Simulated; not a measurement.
# Ce2BiO2, PBE: a self-consistent calculation at fixed positions

Program: an electronic-structure code (development build), plane waves with its own PAW datasets. The cell is strained, with displaced atoms. It was generated, and needn't be a real material.

## Input

Lengths are in Å, energies in eV and positions fractional. Keys for the starting density, mixing and convergence are left out.

```yaml
crystal:
  lattice:
    - [0.00017, 4.040891, 0.003791]
    - [4.049232, 0.00017, -0.003676]
    - [2.03096, 2.014076, -6.871969]
  atoms:
    - { symbol: Ce, position: [0.335503, 0.354501, 0.321063], spin: 1, spin_axis: [0.70237, -0.66005, -0.2665] }
    - { symbol: Ce, position: [0.659645, 0.665579, 0.666501], spin: 1, spin_axis: [-0.9304, -0.36645, -0.00844] }
    - { symbol: Bi, position: [0.037745, 0.985359, 0.020164] }
    - { symbol: O, position: [0.295127, 0.764691, 0.506515] }
    - { symbol: O, position: [0.775214, 0.29556, 0.475341] }
kpoints:
  mp_grid: { grid: [5, 5, 3], shift: [0.0, 0.0, 0.0] }
magnetization:
  noncollinear: true
  spin_orbit: false
scf:
  occupations: { method: fermi_dirac }
hamiltonian:
  pseudopotentials: { kind: paw }
  xc: pbe
basis:
  ecutwfc: 420
```

## Result

- Free energy: -26690.3880 eV per cell, -5338.0776 eV per atom (its zero depends on the PAW datasets)
- Energy extrapolated to zero smearing: -26690.2098 eV per cell
- Valence electrons: 51
- k-points at the start of the run: 38
- Spin: spinor wavefunctions
- Total spin moment of the cell: about (-0.6, -1.4, -0.3) μB

Electrons near each atom are the smooth valence density's integral over a sphere (radii in Å: Ce 1.40, Bi 1.40, O 0.95). The spheres may overlap, only waves up to 11 Å⁻¹ are summed, and the values aren't ionic charges. The spin moments are the program's own, under a smooth weight round each atom that overlaps its neighbours', so an atom can show some of a neighbour's spin and they needn't add up to the total.

| Atom | Electrons | Spin moment (x, y, z), μB |
|---|---|---|
| Ce 1 | 9.41 | -0.27, -0.61, -0.15 |
| Ce 2 | 9.44 | -0.29, -0.66, -0.16 |
| Bi 3 | 12.90 | 0.00, 0.00, 0.00 |
| O 4 | 5.73 | -0.01, -0.01, 0.00 |
| O 5 | 5.72 | 0.00, -0.01, 0.00 |

Long-wave Fourier components of the smooth valence density, as its integral over the cell times exp(-iG·r), in electrons:

| h k l | d, Å | Re | Im |
|---|---|---|---|
| 0 0 1 | 6.872 | -7.38 | -2.68 |
| 0 1 1 | 3.886 | 3.90 | -0.19 |
| 0 1 0 | 3.882 | 1.76 | 1.57 |
| 1 0 0 | 3.879 | 2.32 | -2.35 |
| 1 0 1 | 3.875 | 4.43 | -4.22 |
| 0 0 2 | 3.436 | 11.9 | -1.68 |
| 0 1 2 | 3.037 | 18.2 | -1.21 |
| 1 0 -1 | 3.033 | 17.0 | -1.03 |
| 0 1 -1 | 3.031 | 18.8 | 0.34 |
| 1 0 2 | 3.028 | 14.0 | -2.61 |
| 1 1 1 | 2.860 | 7.44 | 0.97 |
| 1 -1 0 | 2.860 | 6.84 | -1.46 |
| 1 -1 -1 | 2.643 | 11.1 | -2.25 |
| 1 1 0 | 2.641 | 11.2 | -4.15 |

This state isn't known to be the ground state. An open f shell has many self-consistent states, and a run often ends in a higher one.
